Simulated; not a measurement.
# Si2Mg, LDA with spin-orbit coupling: a self-consistent calculation at fixed positions

Program: an electronic-structure code (development build), plane waves with its own PAW datasets. The cell is a known structure type with other elements put in, then strained and with its atoms displaced. It was generated, and needn't be a real material.

## Input

Lengths are in Å, energies in eV and positions fractional. Keys for the starting density, mixing and convergence are left out.

```yaml
crystal:
  lattice:
    - [3.495858, -0.052466, 0.033062]
    - [-1.793366, 2.966628, 0.039178]
    - [0.039005, 0.07589, 4.022303]
  atoms:
    - { symbol: Si, position: [0.324183, 0.611158, 0.485172] }
    - { symbol: Si, position: [0.663676, 0.305362, 0.484441] }
    - { symbol: Mg, position: [0.951631, 0.977876, 0.991867] }
kpoints:
  mp_grid: { grid: [6, 6, 5], shift: [0.0, 0.0, 0.5] }
magnetization:
  noncollinear: true
  spin_orbit: true
scf:
  occupations: { method: fermi_dirac }
hamiltonian:
  pseudopotentials: { kind: paw_fr }
  xc: lda
basis:
  ecutwfc: 420
```

## Result

- Free energy: -3115.8751 eV per cell, -1038.6250 eV per atom (its zero depends on the PAW datasets)
- Energy extrapolated to zero smearing: -3115.8596 eV per cell
- Valence electrons: 18
- k-points at the start of the run: 92
- Spin: spinor wavefunctions, with every site's spin moment under 0.01 μB

Electrons near each atom are the smooth valence density's integral over a sphere (radii in Å: Si 1.40, Mg 1.40). The spheres may overlap, only waves up to 11 Å⁻¹ are summed, and the values aren't ionic charges.

| Atom | Electrons |
|---|---|
| Si 1 | 4.61 |
| Si 2 | 4.59 |
| Mg 3 | 9.19 |

Long-wave Fourier components of the smooth valence density, as its integral over the cell times exp(-iG·r), in electrons:

| h k l | d, Å | Re | Im |
|---|---|---|---|
| 0 0 1 | 4.020 | 3.90 | 0.01 |
| 1 -1 0 | 3.045 | 5.98 | 1.45 |
| 1 0 0 | 2.963 | 5.62 | 2.09 |
| 0 1 0 | 2.938 | 5.71 | 0.63 |
| 1 -1 -1 | 2.430 | 6.80 | 0.58 |
| 1 0 1 | 2.428 | 6.51 | 2.29 |
| 1 -1 1 | 2.424 | 6.70 | 1.31 |
| 0 1 1 | 2.416 | 6.84 | 1.42 |
| 1 0 -1 | 2.345 | 6.48 | 1.55 |
| 0 1 -1 | 2.330 | 6.70 | 0.63 |
| 0 0 2 | 2.010 | 5.93 | 0.63 |
| 2 -1 0 | 1.747 | 4.28 | 2.44 |
| 1 -2 0 | 1.732 | 4.87 | 0.30 |
| 1 0 2 | 1.692 | 4.76 | 2.02 |

This state isn't known to be the ground state.
